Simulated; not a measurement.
# F6AuO2, BLYP: a self-consistent calculation at fixed positions

Program: an electronic-structure code (development build), plane waves with its own PAW datasets. The cell is disordered. It was generated, and needn't be a real material.

## Input

Lengths are in Å, energies in eV and positions fractional. Keys for the starting density, mixing and convergence are left out.

```yaml
crystal:
  lattice:
    - [6.758992, 0.925326, -0.124962]
    - [-0.373149, 5.035333, 0.18096]
    - [-0.23169, -0.597929, 3.819595]
  atoms:
    - { symbol: F, position: [0.867669, 0.15927, 0.006874] }
    - { symbol: F, position: [0.168454, 0.98098, 0.959252] }
    - { symbol: F, position: [0.144461, 0.30517, 0.391661] }
    - { symbol: F, position: [0.523649, 0.192149, 0.927627] }
    - { symbol: Au, position: [0.427117, 0.715236, 0.465172] }
    - { symbol: O, position: [0.844805, 0.541592, 0.380625] }
    - { symbol: O, position: [0.063526, 0.553333, 0.896685] }
    - { symbol: F, position: [0.018338, 0.918229, 0.424282] }
    - { symbol: F, position: [0.717562, 0.11039, 0.473924] }
kpoints:
  mp_grid: { grid: [3, 4, 5], shift: [0.5, 0.5, 0.5] }
magnetization:
  spin_polarized: false
scf:
  occupations: { method: fermi_dirac, width: 0.0999 }
  lower_state_search: "off"
hamiltonian:
  pseudopotentials: { kind: paw }
  xc: blyp
basis:
  ecutwfc: 420
```

## Result

- Free energy: -19147.9935 eV per cell, -2127.5548 eV per atom (its zero depends on the PAW datasets)
- Energy extrapolated to zero smearing: -19147.6809 eV per cell
- Valence electrons: 73
- k-points at the start of the run: 30
- Spin: not polarised

Electrons near each atom are the smooth valence density's integral over a sphere (radii in Å: F 0.96, Au 1.40, O 0.95). The spheres may overlap, only waves up to 11 Å⁻¹ are summed, and the values aren't ionic charges.

| Atom | Electrons |
|---|---|
| F 1 | 6.31 |
| F 2 | 6.37 |
| F 3 | 6.36 |
| F 4 | 6.40 |
| Au 5 | 17.19 |
| O 6 | 4.99 |
| O 7 | 4.98 |
| F 8 | 6.35 |
| F 9 | 6.34 |

Long-wave Fourier components of the smooth valence density, as its integral over the cell times exp(-iG·r), in electrons:

| h k l | d, Å | Re | Im |
|---|---|---|---|
| 1 0 0 | 6.781 | 3.56 | -4.41 |
| 0 1 0 | 5.013 | 6.93 | 0.68 |
| 1 1 0 | 4.133 | 12.4 | -5.17 |
| 1 -1 0 | 3.937 | -8.56 | 9.51 |
| 0 0 1 | 3.831 | -11.8 | -6.83 |
| 1 0 -1 | 3.476 | 6.39 | 3.38 |
| 2 0 0 | 3.391 | 10.1 | 1.22 |
| 0 1 -1 | 3.218 | 3.60 | -16.3 |
| 1 0 1 | 3.212 | 8.34 | -3.11 |
| 1 1 -1 | 3.039 | 3.13 | 8.37 |
| 0 1 1 | 2.896 | 6.82 | -12.5 |
| 2 1 0 | 2.877 | -13.5 | 3.42 |
| 1 -1 1 | 2.791 | 1.65 | -19.4 |
| 2 -1 0 | 2.745 | 7.75 | -14.7 |

This state isn't known to be the ground state.
